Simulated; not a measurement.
# ScB2, a composed functional: a self-consistent calculation at fixed positions

Program: an electronic-structure code (development build), plane waves with its own PAW datasets. The cell matches entry 1510831 of the Crystallography Open Database, at 0.971 times its volume per atom.

## Input

Lengths are in Å, energies in eV and positions fractional. Keys for the starting density, mixing and convergence are left out.

```yaml
crystal:
  lattice:
    - [1.559781, 2.701619, 0.0]
    - [-1.559781, 2.701619, 0.0]
    - [0.0, 0.0, 3.485986]
  atoms:
    - { symbol: Sc, position: [0.0, 0.0, 0.0] }
    - { symbol: B, position: [0.3333, 0.3334, 0.5] }
    - { symbol: B, position: [0.6666, 0.6667, 0.5] }
kpoints:
  mp_grid: { grid: [4, 4, 3], shift: [0, 0, 0] }
magnetization:
  spin_polarized: false
scf:
  occupations: { method: fermi_dirac }
hamiltonian:
  pseudopotentials: { kind: paw }
  xc: { exchange: pbe, correlation: pbe, exx: { coeff: 0.406 } }
basis:
  ecutwfc: 420
```

## Result

The hybrid ran on the mesh above. Its free energy and density were then corrected to a 7×7×5 mesh, by adding the change that a PBE run showed between the two meshes.

- Free energy: -2451.6326 eV per cell, -817.2109 eV per atom (its zero depends on the PAW datasets)
- Valence electrons: 17
- k-points at the start of the run: 14
- Spin: not polarised

Electrons near each atom are the smooth valence density's integral over a sphere (radii in Å: Sc 1.40, B 1.15). The spheres may overlap, only waves up to 11 Å⁻¹ are summed, and the values aren't ionic charges.

| Atom | Electrons |
|---|---|
| Sc 1 | 9.89 |
| B 2 | 3.26 |
| B 3 | 3.26 |

Long-wave Fourier components of the smooth valence density, as its integral over the cell times exp(-iG·r), in electrons:

| h k l | d, Å | Re | Im |
|---|---|---|---|
| 0 0 1 | 3.486 | 3.63 | 0.00 |
| 0 1 0 | 2.702 | 4.48 | 0.00 |
| 1 0 0 | 2.702 | 4.48 | 0.00 |
| 1 1 0 | 2.702 | 4.48 | 0.00 |
| 0 1 1 | 2.135 | 5.06 | 0.00 |
| 0 1 -1 | 2.135 | 5.06 | 0.00 |
| 1 0 1 | 2.135 | 5.06 | 0.00 |
| 1 0 -1 | 2.135 | 5.06 | 0.00 |
| 1 1 1 | 2.135 | 5.06 | 0.00 |
| 1 1 -1 | 2.135 | 5.06 | 0.00 |
| 0 0 2 | 1.743 | 3.70 | 0.00 |
| 1 -1 0 | 1.560 | 2.67 | 0.00 |
| 1 2 0 | 1.560 | 2.67 | 0.00 |
| 2 1 0 | 1.560 | 2.67 | 0.00 |

This state isn't known to be the ground state.
